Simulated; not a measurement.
# CdInO2, PBE0: a self-consistent calculation at fixed positions

Program: an electronic-structure code (development build), plane waves with its own PAW datasets. The cell is a known structure type with other elements put in, at an estimated volume. It was generated, and needn't be a real material.

## Input

Lengths are in Å, energies in eV and positions fractional. Keys for the starting density, mixing and convergence are left out.

```yaml
crystal:
  lattice:
    - [2.949353, 1.716023, 0.0]
    - [2.949353, -1.716023, 0.0]
    - [0.128463, 0.0, -5.840624]
  atoms:
    - { symbol: Cd, position: [0.0, 0.0, 0.0] }
    - { symbol: In, position: [0.5, 0.5, 0.5] }
    - { symbol: O, position: [0.3343, 0.3343, 0.2067] }
    - { symbol: O, position: [0.6657, 0.6657, 0.7933] }
kpoints:
  mp_grid: { grid: [4, 4, 2], shift: [0, 0, 0] }
magnetization:
  spin_polarized: false
scf:
  occupations: { method: fermi_dirac, width: 0.0724 }
hamiltonian:
  pseudopotentials: { kind: paw }
  xc: pbe0
basis:
  ecutwfc: 420
```

## Result

The hybrid ran on the mesh above. Its free energy and density were then corrected to a 6×6×3 mesh, by adding the change that a PBE run showed between the two meshes.

- Free energy: -14990.8127 eV per cell, -3747.7032 eV per atom (its zero depends on the PAW datasets)
- Valence electrons: 45
- k-points at the start of the run: 14
- Spin: not polarised

Electrons near each atom are the smooth valence density's integral over a sphere (radii in Å: Cd 1.40, In 1.40, O 0.95). The spheres may overlap, only waves up to 11 Å⁻¹ are summed, and the values aren't ionic charges.

| Atom | Electrons |
|---|---|
| Cd 1 | 18.72 |
| In 2 | 11.62 |
| O 3 | 5.68 |
| O 4 | 5.68 |

Long-wave Fourier components of the smooth valence density, as its integral over the cell times exp(-iG·r), in electrons:

| h k l | d, Å | Re | Im |
|---|---|---|---|
| 0 0 1 | 5.841 | 9.89 | 0.00 |
| 0 1 0 | 2.966 | 1.42 | 0.00 |
| 1 0 0 | 2.966 | 1.42 | 0.00 |
| 1 1 0 | 2.949 | 16.4 | 0.00 |
| 0 0 2 | 2.920 | 12.9 | 0.00 |
| 0 1 1 | 2.657 | 11.0 | 0.00 |
| 1 0 1 | 2.657 | 11.0 | 0.00 |
| 1 1 1 | 2.656 | 11.6 | 0.00 |
| 1 0 -1 | 2.633 | 24.7 | 0.00 |
| 0 1 -1 | 2.633 | 24.7 | 0.00 |
| 1 1 -1 | 2.609 | -2.36 | 0.00 |
| 1 1 2 | 2.098 | 20.6 | 0.00 |
| 1 0 2 | 2.093 | 4.71 | 0.00 |
| 0 1 2 | 2.093 | 4.71 | 0.00 |

This state isn't known to be the ground state.
